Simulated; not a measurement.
# P4Os4Si4, LDA: a self-consistent calculation at fixed positions

Program: an electronic-structure code (development build), plane waves with its own PAW datasets. The cell is a known structure type with other elements put in, at an estimated volume. It was generated, and needn't be a real material.

## Input

Lengths are in Å, energies in eV and positions fractional. Keys for the starting density, mixing and convergence are left out.

```yaml
crystal:
  lattice:
    - [6.314822, 0.0, 0.0]
    - [0.0, 3.814604, 0.0]
    - [0.0, 0.0, 7.271973]
  atoms:
    - { symbol: P, position: [0.025, 0.25, 0.82161] }
    - { symbol: P, position: [0.475, 0.75, 0.32161] }
    - { symbol: P, position: [0.525, 0.25, 0.67839] }
    - { symbol: P, position: [0.975, 0.75, 0.17839] }
    - { symbol: Os, position: [0.14461, 0.25, 0.4399] }
    - { symbol: Os, position: [0.35539, 0.75, 0.9399] }
    - { symbol: Os, position: [0.64461, 0.25, 0.0601] }
    - { symbol: Os, position: [0.85539, 0.75, 0.5601] }
    - { symbol: Si, position: [0.2666, 0.25, 0.1243] }
    - { symbol: Si, position: [0.2334, 0.75, 0.6243] }
    - { symbol: Si, position: [0.7666, 0.25, 0.3757] }
    - { symbol: Si, position: [0.7334, 0.75, 0.8757] }
kpoints:
  mp_grid: { grid: [3, 5, 3], shift: [0.0, 0.5, 0.0] }
magnetization:
  spin_polarized: false
scf:
  occupations: { method: methfessel_paxton, width: 0.0135 }
  lower_state_search: "off"
hamiltonian:
  pseudopotentials: { kind: paw }
  xc: lda
basis:
  ecutwfc: 420
```

## Result

- Free energy: -49809.0665 eV per cell, -4150.7555 eV per atom (its zero depends on the PAW datasets)
- Energy extrapolated to zero smearing: -49809.0664 eV per cell
- Valence electrons: 100
- k-points at the start of the run: 12
- Spin: not polarised

Electrons near each atom are the smooth valence density's integral over a sphere (radii in Å: P 1.39, Os 1.40, Si 1.40). The spheres may overlap, only waves up to 11 Å⁻¹ are summed, and the values aren't ionic charges.

| Atom | Electrons |
|---|---|
| P 1 | 4.36 |
| P 2 | 4.36 |
| P 3 | 4.36 |
| P 4 | 4.36 |
| Os 5 | 15.15 |
| Os 6 | 15.15 |
| Os 7 | 15.15 |
| Os 8 | 15.15 |
| Si 9 | 4.01 |
| Si 10 | 4.01 |
| Si 11 | 4.01 |
| Si 12 | 4.01 |

Long-wave Fourier components of the smooth valence density, as its integral over the cell times exp(-iG·r), in electrons:

| h k l | d, Å | Re | Im |
|---|---|---|---|
| 1 0 1 | 4.768 | -24.0 | 0.00 |
| 1 0 -1 | 4.768 | -24.0 | 0.00 |
| 0 0 2 | 3.636 | 25.5 | 0.00 |
| 0 1 1 | 3.378 | -11.4 | 0.00 |
| 0 1 -1 | 3.378 | 11.4 | 0.00 |
| 2 0 0 | 3.157 | -6.98 | 0.00 |
| 1 0 2 | 3.151 | 16.8 | 0.00 |
| 1 0 -2 | 3.151 | -16.8 | 0.00 |
| 1 1 1 | 2.979 | 23.1 | 0.00 |
| 1 1 -1 | 2.979 | 23.1 | 0.00 |
| 1 -1 1 | 2.979 | -23.1 | 0.00 |
| 1 -1 -1 | 2.979 | -23.1 | 0.00 |
| 2 0 1 | 2.896 | -10.2 | 0.00 |
| 2 0 -1 | 2.896 | 10.2 | 0.00 |

This state isn't known to be the ground state.
